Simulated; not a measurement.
# Mg4Pt2Si2, PBE: a self-consistent calculation at fixed positions

Program: an electronic-structure code (development build), plane waves with its own PAW datasets. The cell matches entry 9007784 of the Crystallography Open Database, at 1.044 times its volume per atom.

## Input

Lengths are in Å, energies in eV and positions fractional. Keys for the starting density, mixing and convergence are left out.

```yaml
crystal:
  lattice:
    - [2.157835, 3.737477, 0.0]
    - [-2.157835, 3.737477, 0.0]
    - [0.0, 0.0, 8.665831]
  atoms:
    - { symbol: Mg, position: [0.33333, 0.33334, 0.5782] }
    - { symbol: Mg, position: [0.66666, 0.66667, 0.0782] }
    - { symbol: Mg, position: [0.33333, 0.33334, 0.9218] }
    - { symbol: Mg, position: [0.66667, 0.66667, 0.4218] }
    - { symbol: Pt, position: [0.33333, 0.33334, 0.25] }
    - { symbol: Pt, position: [0.66666, 0.66667, 0.75] }
    - { symbol: Si, position: [0.0, 0.0, 0.25] }
    - { symbol: Si, position: [0.0, 0.0, 0.75] }
kpoints:
  mp_grid: { grid: [5, 5, 2], shift: [0.0, 0.0, 0.0] }
magnetization:
  spin_polarized: false
scf:
  occupations: { method: fermi_dirac }
  lower_state_search: "off"
hamiltonian:
  pseudopotentials: { kind: paw }
  xc: pbe
basis:
  ecutwfc: 420
```

## Result

- Free energy: -34017.6695 eV per cell, -4252.2087 eV per atom (its zero depends on the PAW datasets)
- Energy extrapolated to zero smearing: -34017.6242 eV per cell
- Valence electrons: 84
- k-points at the start of the run: 10
- Spin: not polarised

Electrons near each atom are the smooth valence density's integral over a sphere (radii in Å: Mg 1.40, Pt 1.40, Si 1.40). The spheres may overlap, only waves up to 11 Å⁻¹ are summed, and the values aren't ionic charges.

| Atom | Electrons |
|---|---|
| Mg 1 | 9.05 |
| Mg 2 | 9.05 |
| Mg 3 | 9.05 |
| Mg 4 | 9.05 |
| Pt 5 | 17.13 |
| Pt 6 | 17.13 |
| Si 7 | 3.42 |
| Si 8 | 3.42 |

Long-wave Fourier components of the smooth valence density, as its integral over the cell times exp(-iG·r), in electrons:

| h k l | d, Å | Re | Im |
|---|---|---|---|
| 0 0 2 | 4.333 | -14.2 | 0.00 |
| 0 1 0 | 3.737 | -25.0 | 0.00 |
| 1 0 0 | 3.737 | -25.0 | 0.00 |
| 1 1 0 | 3.737 | -25.0 | 0.00 |
| 0 1 1 | 3.432 | -8.81 | 0.00 |
| 0 1 -1 | 3.432 | 8.81 | 0.00 |
| 1 0 1 | 3.432 | -8.81 | 0.00 |
| 1 0 -1 | 3.432 | 8.81 | 0.00 |
| 1 1 1 | 3.432 | 8.81 | 0.00 |
| 1 1 -1 | 3.432 | -8.81 | 0.00 |
| 0 1 2 | 2.830 | 0.86 | 0.00 |
| 0 1 -2 | 2.830 | 0.86 | 0.00 |
| 1 0 2 | 2.830 | 0.86 | 0.00 |
| 1 0 -2 | 2.830 | 0.86 | 0.00 |

This state isn't known to be the ground state.
